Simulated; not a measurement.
# Hg2Rb4Se4, PBE: a self-consistent calculation at fixed positions

Program: an electronic-structure code (development build), plane waves with its own PAW datasets. The cell is a known structure type with other elements put in, at an estimated volume. It was generated, and needn't be a real material.

## Input

Lengths are in Å, energies in eV and positions fractional. Keys for the starting density, mixing and convergence are left out.

```yaml
crystal:
  lattice:
    - [8.105668, 0.0, 0.0]
    - [0.0, 10.230201, 0.0]
    - [0.0, 0.0, 4.665594]
  atoms:
    - { symbol: Hg, position: [0.5, 0.5, 0.0] }
    - { symbol: Hg, position: [0.0, 0.0, 0.0] }
    - { symbol: Rb, position: [0.39222, 0.83311, 0.5] }
    - { symbol: Rb, position: [0.60778, 0.16689, 0.5] }
    - { symbol: Rb, position: [0.89222, 0.66689, 0.5] }
    - { symbol: Rb, position: [0.10778, 0.33311, 0.5] }
    - { symbol: Se, position: [0.23025, 0.59445, 0.0] }
    - { symbol: Se, position: [0.76975, 0.40555, 0.0] }
    - { symbol: Se, position: [0.73025, 0.90555, 0.0] }
    - { symbol: Se, position: [0.26975, 0.09445, 0.0] }
kpoints:
  mp_grid: { grid: [3, 2, 4], shift: [0.5, 0.0, 0.5] }
magnetization:
  spin_polarized: false
scf:
  occupations: { method: fermi_dirac }
  lower_state_search: "off"
hamiltonian:
  pseudopotentials: { kind: paw }
  xc: pbe
basis:
  ecutwfc: 420
```

## Result

- Free energy: -62581.1440 eV per cell, -6258.1144 eV per atom (its zero depends on the PAW datasets)
- Energy extrapolated to zero smearing: -62581.1440 eV per cell
- Valence electrons: 140
- k-points at the start of the run: 8
- Spin: not polarised

Electrons near each atom are the smooth valence density's integral over a sphere (radii in Å: Hg 1.40, Rb 1.40, Se 1.40). The spheres may overlap, only waves up to 11 Å⁻¹ are summed, and the values aren't ionic charges.

| Atom | Electrons |
|---|---|
| Hg 1 | 18.72 |
| Hg 2 | 18.72 |
| Rb 3 | 7.46 |
| Rb 4 | 7.46 |
| Rb 5 | 7.46 |
| Rb 6 | 7.46 |
| Se 7 | 15.05 |
| Se 8 | 15.05 |
| Se 9 | 15.05 |
| Se 10 | 15.05 |

Long-wave Fourier components of the smooth valence density, as its integral over the cell times exp(-iG·r), in electrons:

| h k l | d, Å | Re | Im |
|---|---|---|---|
| 1 1 0 | 6.353 | 18.1 | 0.00 |
| 1 -1 0 | 6.353 | 18.1 | 0.00 |
| 0 2 0 | 5.115 | 41.3 | 0.00 |
| 0 0 1 | 4.666 | 61.8 | 0.00 |
| 1 2 0 | 4.326 | -36.0 | 0.00 |
| 1 -2 0 | 4.326 | 36.0 | 0.00 |
| 2 0 0 | 4.053 | -15.2 | 0.00 |
| 2 1 0 | 3.768 | -11.4 | 0.00 |
| 2 -1 0 | 3.768 | 11.4 | 0.00 |
| 1 1 1 | 3.760 | 32.3 | 0.00 |
| 1 1 -1 | 3.760 | 32.3 | 0.00 |
| 1 -1 1 | 3.760 | 32.3 | 0.00 |
| 1 -1 -1 | 3.760 | 32.3 | 0.00 |
| 0 2 1 | 3.447 | 55.1 | 0.00 |

This state isn't known to be the ground state.
